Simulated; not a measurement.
# As2Tb2P6, PBE: a self-consistent calculation at fixed positions

Program: an electronic-structure code (development build), plane waves with its own PAW datasets. The cell is a known structure type with other elements put in, at an estimated volume. It was generated, and needn't be a real material.

## Input

Lengths are in Å, energies in eV and positions fractional. Keys for the starting density, mixing and convergence are left out.

```yaml
crystal:
  lattice:
    - [2.95304887, 5.11483141, 0.0]
    - [-2.95304887, 5.11483141, 0.0]
    - [0.0, -3.40988693, 5.81847744]
  atoms:
    - { symbol: As, position: [0.3386, 0.3386, 0.0158] }
    - { symbol: As, position: [0.6614, 0.6614, 0.9842] }
    - { symbol: Tb, position: [0.139, 0.139, 0.417], spin: 6.0 }
    - { symbol: Tb, position: [0.861, 0.861, 0.583], spin: -6.0 }
    - { symbol: P, position: [0.2987, 0.5477, 0.7821] }
    - { symbol: P, position: [0.9357, 0.2987, 0.7821] }
    - { symbol: P, position: [0.5477, 0.9357, 0.7821] }
    - { symbol: P, position: [0.7013, 0.4523, 0.2179] }
    - { symbol: P, position: [0.0643, 0.7013, 0.2179] }
    - { symbol: P, position: [0.4523, 0.0643, 0.2179] }
kpoints:
  mp_grid: { grid: [4, 4, 3], shift: [0.5, 0.5, 0.5] }
magnetization:
  spin_polarized: true
scf:
  occupations: { method: fermi_dirac, width: 0.0649 }
hamiltonian:
  pseudopotentials: { kind: paw }
  xc: pbe
basis:
  ecutwfc: 420
```

## Result

- Free energy: -34129.6493 eV per cell, -3412.9649 eV per atom (its zero depends on the PAW datasets)
- Energy extrapolated to zero smearing: -34129.5699 eV per cell
- Valence electrons: 98
- k-points at the start of the run: 24
- Spin: collinear
- Total spin moment of the cell: about 0.0 μB

Electrons near each atom are the smooth valence density's integral over a sphere (radii in Å: As 1.40, Tb 1.40, P 1.39). The spheres may overlap, only waves up to 11 Å⁻¹ are summed, and the values aren't ionic charges. The spin moments are the program's own, from other spheres that don't overlap.

| Atom | Electrons | Spin moment, μB |
|---|---|---|
| As 1 | 15.07 | 0.00 |
| As 2 | 15.07 | 0.00 |
| Tb 3 | 17.11 | 5.91 |
| Tb 4 | 17.11 | -5.91 |
| P 5 | 4.93 | -0.01 |
| P 6 | 4.93 | -0.01 |
| P 7 | 4.93 | -0.01 |
| P 8 | 4.93 | 0.01 |
| P 9 | 4.93 | 0.01 |
| P 10 | 4.93 | 0.01 |

Long-wave Fourier components of the smooth valence density, as its integral over the cell times exp(-iG·r), in electrons:

| h k l | d, Å | Re | Im |
|---|---|---|---|
| 0 0 1 | 5.819 | 2.72 | 0.00 |
| 1 0 0 | 4.908 | 4.07 | 0.00 |
| 0 1 0 | 4.908 | 4.07 | 0.00 |
| 1 1 -1 | 4.908 | 4.07 | 0.00 |
| 1 0 -1 | 4.413 | -17.8 | 0.00 |
| 0 1 -1 | 4.413 | -17.8 | 0.00 |
| 1 1 0 | 4.413 | -17.8 | 0.00 |
| 0 1 1 | 3.320 | -35.3 | 0.00 |
| 1 0 1 | 3.320 | -35.3 | 0.00 |
| 1 1 -2 | 3.320 | -35.3 | 0.00 |
| 1 -1 0 | 2.953 | 37.5 | 0.00 |
| 2 1 -1 | 2.953 | 37.5 | 0.00 |
| 1 2 -1 | 2.953 | 37.5 | 0.00 |
| 0 0 2 | 2.909 | 21.3 | 0.00 |

This state isn't known to be the ground state. An open f shell has many self-consistent states, and a run often ends in a higher one.
